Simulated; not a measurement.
# La3In3Mg3, PBE0: a self-consistent calculation at fixed positions

Program: an electronic-structure code (development build), plane waves with its own PAW datasets. The cell is a known structure type with other elements put in, at an estimated volume. It was generated, and needn't be a real material.

## Input

Lengths are in Å, energies in eV and positions fractional. Keys for the starting density, mixing and convergence are left out.

```yaml
crystal:
  lattice:
    - [3.830495, 6.634611, 0.0]
    - [-3.830495, 6.634611, 0.0]
    - [0.0, 0.0, 4.732647]
  atoms:
    - { symbol: La, position: [0.56823, 0.43177, 0.0] }
    - { symbol: La, position: [0.43177, 0.0, 0.0] }
    - { symbol: La, position: [0.0, 0.56823, 0.0] }
    - { symbol: In, position: [0.0, 0.0, 0.0] }
    - { symbol: Mg, position: [0.2428, 0.7572, 0.5] }
    - { symbol: Mg, position: [0.7572, 0.0, 0.5] }
    - { symbol: Mg, position: [0.0, 0.2428, 0.5] }
    - { symbol: In, position: [0.3333, 0.3334, 0.5] }
    - { symbol: In, position: [0.6667, 0.6666, 0.5] }
kpoints:
  mp_grid: { grid: [2, 2, 2], shift: [0, 0, 0] }
magnetization:
  spin_polarized: false
scf:
  occupations: { method: fermi_dirac }
hamiltonian:
  pseudopotentials: { kind: paw }
  xc: pbe0
basis:
  ecutwfc: 420
```

## Result

The hybrid ran on the mesh above. Its free energy and density were then corrected to a 3×3×4 mesh, by adding the change that a PBE run showed between the two meshes.

- Free energy: -41340.4142 eV per cell, -4593.3794 eV per atom (its zero depends on the PAW datasets)
- Valence electrons: 102
- k-points at the start of the run: 6
- Spin: not polarised

Electrons near each atom are the smooth valence density's integral over a sphere (radii in Å: La 1.40, In 1.40, Mg 1.40). The spheres may overlap, only waves up to 11 Å⁻¹ are summed, and the values aren't ionic charges.

| Atom | Electrons |
|---|---|
| La 1 | 8.16 |
| La 2 | 8.16 |
| La 3 | 8.16 |
| In 4 | 11.58 |
| Mg 5 | 8.95 |
| Mg 6 | 8.95 |
| Mg 7 | 8.95 |
| In 8 | 11.66 |
| In 9 | 11.66 |

Long-wave Fourier components of the smooth valence density, as its integral over the cell times exp(-iG·r), in electrons:

| h k l | d, Å | Re | Im |
|---|---|---|---|
| 0 1 0 | 6.635 | 2.74 | 0.00 |
| 1 1 0 | 6.635 | 2.76 | 0.00 |
| 1 0 0 | 6.635 | 2.76 | 0.00 |
| 0 0 1 | 4.733 | -14.7 | 0.00 |
| 0 1 1 | 3.853 | 5.18 | 0.00 |
| 0 1 -1 | 3.853 | 5.18 | 0.00 |
| 1 0 1 | 3.853 | 5.18 | 0.00 |
| 1 0 -1 | 3.853 | 5.18 | 0.00 |
| 1 1 1 | 3.853 | 5.18 | 0.00 |
| 1 1 -1 | 3.853 | 5.18 | 0.00 |
| 1 2 0 | 3.830 | 14.0 | 6.06 |
| 1 -1 0 | 3.830 | 14.0 | 6.06 |
| 2 1 0 | 3.830 | 14.0 | -6.06 |
| 0 2 0 | 3.317 | 3.18 | 0.00 |

This state isn't known to be the ground state.
